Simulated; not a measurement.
# Cs2GeBr6, r2SCAN: a self-consistent calculation at fixed positions

Program: an electronic-structure code (development build), plane waves with its own PAW datasets. The cell is a known structure type with other elements put in, then strained and with its atoms displaced. It was generated, and needn't be a real material.

## Input

Lengths are in Å, energies in eV and positions fractional. Keys for the starting density, mixing and convergence are left out.

```yaml
crystal:
  lattice:
    - [0.01456, 5.177793, 5.152249]
    - [5.199432, -0.042764, 5.209573]
    - [5.164602, 5.200287, -0.007935]
  atoms:
    - { symbol: Cs, position: [0.29604, 0.215151, 0.280603] }
    - { symbol: Cs, position: [0.779163, 0.74297, 0.717578] }
    - { symbol: Ge, position: [0.036774, 0.025848, 0.976743] }
    - { symbol: Br, position: [0.806628, 0.207995, 0.226634] }
    - { symbol: Br, position: [0.224805, 0.725595, 0.266011] }
    - { symbol: Br, position: [0.226113, 0.801652, 0.750439] }
    - { symbol: Br, position: [0.767781, 0.22026, 0.776996] }
    - { symbol: Br, position: [0.237919, 0.191737, 0.723974] }
    - { symbol: Br, position: [0.786669, 0.790859, 0.22269] }
kpoints:
  mp_grid: { grid: [3, 3, 3], shift: [0.5, 0.0, 0.0] }
magnetization:
  spin_polarized: false
scf:
  occupations: { method: fermi_dirac, width: 0.0477 }
  lower_state_search: "off"
hamiltonian:
  pseudopotentials: { kind: paw }
  xc: r2scan
basis:
  ecutwfc: 500
```

## Result

- Free energy: -32439.2609 eV per cell, -3604.3623 eV per atom (its zero depends on the PAW datasets)
- Energy extrapolated to zero smearing: -32439.2609 eV per cell
- Valence electrons: 74
- k-points at the start of the run: 14
- Spin: not polarised

Electrons near each atom are the smooth valence density's integral over a sphere (radii in Å: Cs 1.40, Ge 1.40, Br 1.40). The spheres may overlap, only waves up to 11 Å⁻¹ are summed, and the values aren't ionic charges.

| Atom | Electrons |
|---|---|
| Cs 1 | 6.74 |
| Cs 2 | 6.71 |
| Ge 3 | 13.77 |
| Br 4 | 6.23 |
| Br 5 | 6.16 |
| Br 6 | 6.25 |
| Br 7 | 6.19 |
| Br 8 | 6.59 |
| Br 9 | 6.19 |

Long-wave Fourier components of the smooth valence density, as its integral over the cell times exp(-iG·r), in electrons:

| h k l | d, Å | Re | Im |
|---|---|---|---|
| 0 1 0 | 6.045 | 20.2 | -1.49 |
| 0 0 1 | 5.991 | 10.9 | 1.70 |
| 1 1 1 | 5.979 | 22.0 | -2.20 |
| 1 0 0 | 5.956 | 17.3 | -2.91 |
| 1 0 1 | 5.210 | 10.8 | 3.42 |
| 1 1 0 | 5.184 | 10.4 | -2.48 |
| 0 1 1 | 5.175 | 10.6 | 0.29 |
| 0 1 -1 | 3.698 | 10.6 | -4.54 |
| 1 2 1 | 3.680 | 13.0 | -2.58 |
| 1 -1 0 | 3.679 | 11.5 | -3.05 |
| 1 1 2 | 3.664 | 9.50 | 0.81 |
| 2 1 1 | 3.652 | 10.7 | -9.76 |
| 1 0 -1 | 3.645 | 10.5 | -1.49 |
| 1 -1 1 | 3.155 | 10.5 | 1.92 |

This state isn't known to be the ground state.
